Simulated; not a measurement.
# O2LiFe, LC-ωPBE: a self-consistent calculation at fixed positions

Program: an electronic-structure code (development build), plane waves with its own PAW datasets. The cell is a known structure type with other elements put in, at an estimated volume. It was generated, and needn't be a real material.

## Input

Lengths are in Å, energies in eV and positions fractional. Keys for the starting density, mixing and convergence are left out.

```yaml
crystal:
  lattice:
    - [2.856622, 0.0, 0.0]
    - [-1.428311, 2.473907, 0.0]
    - [0.0, -1.649268, 4.736783]
  atoms:
    - { symbol: O, position: [0.2416, 0.4832, 0.7248] }
    - { symbol: O, position: [0.7584, 0.5168, 0.2752] }
    - { symbol: Li, position: [0.0, 0.0, 0.0] }
    - { symbol: Fe, position: [0.5, 0.0, 0.5], spin: 4.0 }
kpoints:
  mp_grid: { grid: [7, 8, 4], shift: [0, 0, 0] }
magnetization:
  spin_polarized: true
scf:
  occupations: { method: fermi_dirac }
hamiltonian:
  pseudopotentials: { kind: paw }
  xc: lc_wpbe
basis:
  ecutwfc: 420
```

## Result

- Free energy: -5823.9280 eV per cell, -1455.9820 eV per atom (its zero depends on the PAW datasets)
- Energy extrapolated to zero smearing: -5823.9280 eV per cell
- Valence electrons: 31
- k-points at the start of the run: 114
- Spin: collinear
- Total spin moment of the cell: about 5.0 μB

Electrons near each atom are the smooth valence density's integral over a sphere (radii in Å: O 0.95, Li 1.40, Fe 1.40). The spheres may overlap, only waves up to 11 Å⁻¹ are summed, and the values aren't ionic charges. The spin moments are the program's own, from other spheres that don't overlap.

| Atom | Electrons | Spin moment, μB |
|---|---|---|
| O 1 | 5.84 | 0.32 |
| O 2 | 5.84 | 0.32 |
| Li 3 | 3.45 | 0.01 |
| Fe 4 | 16.33 | 3.98 |

Long-wave Fourier components of the smooth valence density, as its integral over the cell times exp(-iG·r), in electrons:

| h k l | d, Å | Re | Im |
|---|---|---|---|
| 0 0 1 | 4.737 | -12.8 | 0.00 |
| 0 1 -1 | 2.437 | -7.69 | 0.00 |
| 1 0 0 | 2.437 | -7.69 | 0.00 |
| 1 -1 0 | 2.437 | -7.69 | 0.00 |
| 0 0 2 | 2.368 | 4.13 | 0.00 |
| 0 1 0 | 2.336 | 3.75 | 0.00 |
| 1 0 -1 | 2.336 | 3.75 | 0.00 |
| 1 -1 1 | 2.336 | 3.75 | 0.00 |
| 0 1 -2 | 2.030 | 16.1 | 0.00 |
| 1 0 1 | 2.030 | 16.1 | 0.00 |
| 1 -1 -1 | 2.030 | 16.1 | 0.00 |
| 0 1 1 | 1.866 | -4.90 | 0.00 |
| 1 0 -2 | 1.866 | -4.90 | 0.00 |
| 1 -1 2 | 1.866 | -4.90 | 0.00 |

This state isn't known to be the ground state. A hybrid can settle in a wrong state on a partly filled d or f shell, so these values are doubtful.
